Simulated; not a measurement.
# In2Tb4, PBE: a self-consistent calculation at fixed positions

Program: an electronic-structure code (development build), plane waves with its own PAW datasets. The cell matches entry 1539393 of the Crystallography Open Database, at 1.027 times its volume per atom.

## Input

Lengths are in Å, energies in eV and positions fractional. Keys for the starting density, mixing and convergence are left out.

```yaml
crystal:
  lattice:
    - [5.40708333, 0.0, 0.0]
    - [-2.70354166, 4.68267539, 0.0]
    - [0.0, 0.0, 6.768942]
  atoms:
    - { symbol: In, position: [0.3333, 0.6667, 0.25], spin: 0.0 }
    - { symbol: In, position: [0.6666, 0.3333, 0.75], spin: 0.0 }
    - { symbol: Tb, position: [0.3333, 0.6667, 0.75], spin: 6.0 }
    - { symbol: Tb, position: [0.6666, 0.3333, 0.25], spin: -6.0 }
    - { symbol: Tb, position: [0.0, 0.0, 0.0], spin: 6.0 }
    - { symbol: Tb, position: [0.0, 0.0, 0.5], spin: -6.0 }
kpoints:
  mp_grid: { grid: [4, 4, 3], shift: [0.0, 0.0, 0.0] }
magnetization:
  spin_polarized: true
scf:
  occupations: { method: fermi_dirac }
hamiltonian:
  pseudopotentials: { kind: paw }
  xc: pbe
basis:
  ecutwfc: 420
```

## Result

- Free energy: -50973.1034 eV per cell, -8495.5172 eV per atom (its zero depends on the PAW datasets)
- Energy extrapolated to zero smearing: -50972.6854 eV per cell
- Valence electrons: 102
- k-points at the start of the run: 26
- Spin: collinear
- Total spin moment of the cell: about 0.0 μB

Electrons near each atom are the smooth valence density's integral over a sphere (radii in Å: In 1.40, Tb 1.40). The spheres may overlap, only waves up to 11 Å⁻¹ are summed, and the values aren't ionic charges. The spin moments are the program's own, from other spheres that don't overlap.

| Atom | Electrons | Spin moment, μB |
|---|---|---|
| In 1 | 11.57 | 0.00 |
| In 2 | 11.57 | 0.00 |
| Tb 3 | 16.77 | 5.85 |
| Tb 4 | 16.77 | -5.85 |
| Tb 5 | 16.75 | 5.90 |
| Tb 6 | 16.75 | -5.90 |

Long-wave Fourier components of the smooth valence density, as its integral over the cell times exp(-iG·r), in electrons:

| h k l | d, Å | Re | Im |
|---|---|---|---|
| 0 1 0 | 4.683 | 4.74 | 0.00 |
| 1 0 0 | 4.683 | 4.73 | -0.01 |
| 1 -1 0 | 4.683 | 4.73 | -0.01 |
| 0 1 1 | 3.851 | -7.58 | 0.01 |
| 0 1 -1 | 3.851 | 7.58 | 0.01 |
| 1 0 1 | 3.851 | 7.58 | 0.00 |
| 1 0 -1 | 3.851 | -7.58 | -0.01 |
| 1 -1 1 | 3.851 | -7.58 | 0.00 |
| 1 -1 -1 | 3.851 | 7.58 | 0.01 |
| 0 0 2 | 3.385 | -16.8 | 0.01 |
| 0 1 2 | 2.743 | 39.0 | 0.00 |
| 0 1 -2 | 2.743 | 39.0 | 0.00 |
| 1 0 2 | 2.743 | 39.0 | 0.00 |
| 1 0 -2 | 2.743 | 39.0 | 0.01 |

This state isn't known to be the ground state. An open f shell has many self-consistent states, and a run often ends in a higher one.
